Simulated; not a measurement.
# CdP, PBE: a self-consistent calculation at fixed positions

Program: an electronic-structure code (development build), plane waves with its own PAW datasets. The cell is a known structure type with other elements put in, then strained and with its atoms displaced. It was generated, and needn't be a real material.

## Input

Lengths are in Å, energies in eV and positions fractional. Keys for the starting density, mixing and convergence are left out.

```yaml
crystal:
  lattice:
    - [-0.001259, 2.735362, 2.73885]
    - [2.716937, 0.008099, 2.729492]
    - [2.727355, 2.736423, -0.00232]
  atoms:
    - { symbol: Cd, position: [0.993431, 0.979586, 0.006572] }
    - { symbol: P, position: [0.479487, 0.517503, 0.491464] }
kpoints:
  mp_grid: { grid: [6, 6, 6], shift: [0.0, 0.5, 0.0] }
magnetization:
  spin_polarized: false
scf:
  occupations: { method: fermi_dirac, width: 0.0916 }
  lower_state_search: "off"
hamiltonian:
  pseudopotentials: { kind: paw }
  xc: pbe
basis:
  ecutwfc: 420
```

## Result

- Free energy: -9009.6642 eV per cell, -4504.8321 eV per atom (its zero depends on the PAW datasets)
- Energy extrapolated to zero smearing: -9009.6511 eV per cell
- Valence electrons: 25
- k-points at the start of the run: 108
- Spin: not polarised

Electrons near each atom are the smooth valence density's integral over a sphere (radii in Å: Cd 1.40, P 1.39). The spheres may overlap, only waves up to 11 Å⁻¹ are summed, and the values aren't ionic charges.

| Atom | Electrons |
|---|---|
| Cd 1 | 18.75 |
| P 2 | 4.33 |

Long-wave Fourier components of the smooth valence density, as its integral over the cell times exp(-iG·r), in electrons:

| h k l | d, Å | Re | Im |
|---|---|---|---|
| 0 0 1 | 3.158 | 11.9 | -0.68 |
| 1 0 0 | 3.156 | 11.9 | 0.32 |
| 1 1 1 | 3.154 | 11.8 | 1.64 |
| 0 1 0 | 3.142 | 11.8 | 2.00 |
| 1 1 0 | 2.735 | 13.7 | 2.15 |
| 1 0 1 | 2.732 | 13.9 | 0.24 |
| 0 1 1 | 2.723 | 13.8 | 1.02 |
| 2 1 1 | 1.935 | 8.94 | 1.54 |
| 1 0 -1 | 1.934 | 9.02 | 0.74 |
| 1 1 2 | 1.932 | 9.00 | 0.79 |
| 0 1 -1 | 1.930 | 8.92 | 1.46 |
| 1 2 1 | 1.926 | 8.73 | 2.23 |
| 1 -1 0 | 1.925 | 8.97 | -0.71 |
| 2 1 0 | 1.651 | 6.95 | 1.46 |

This state isn't known to be the ground state.
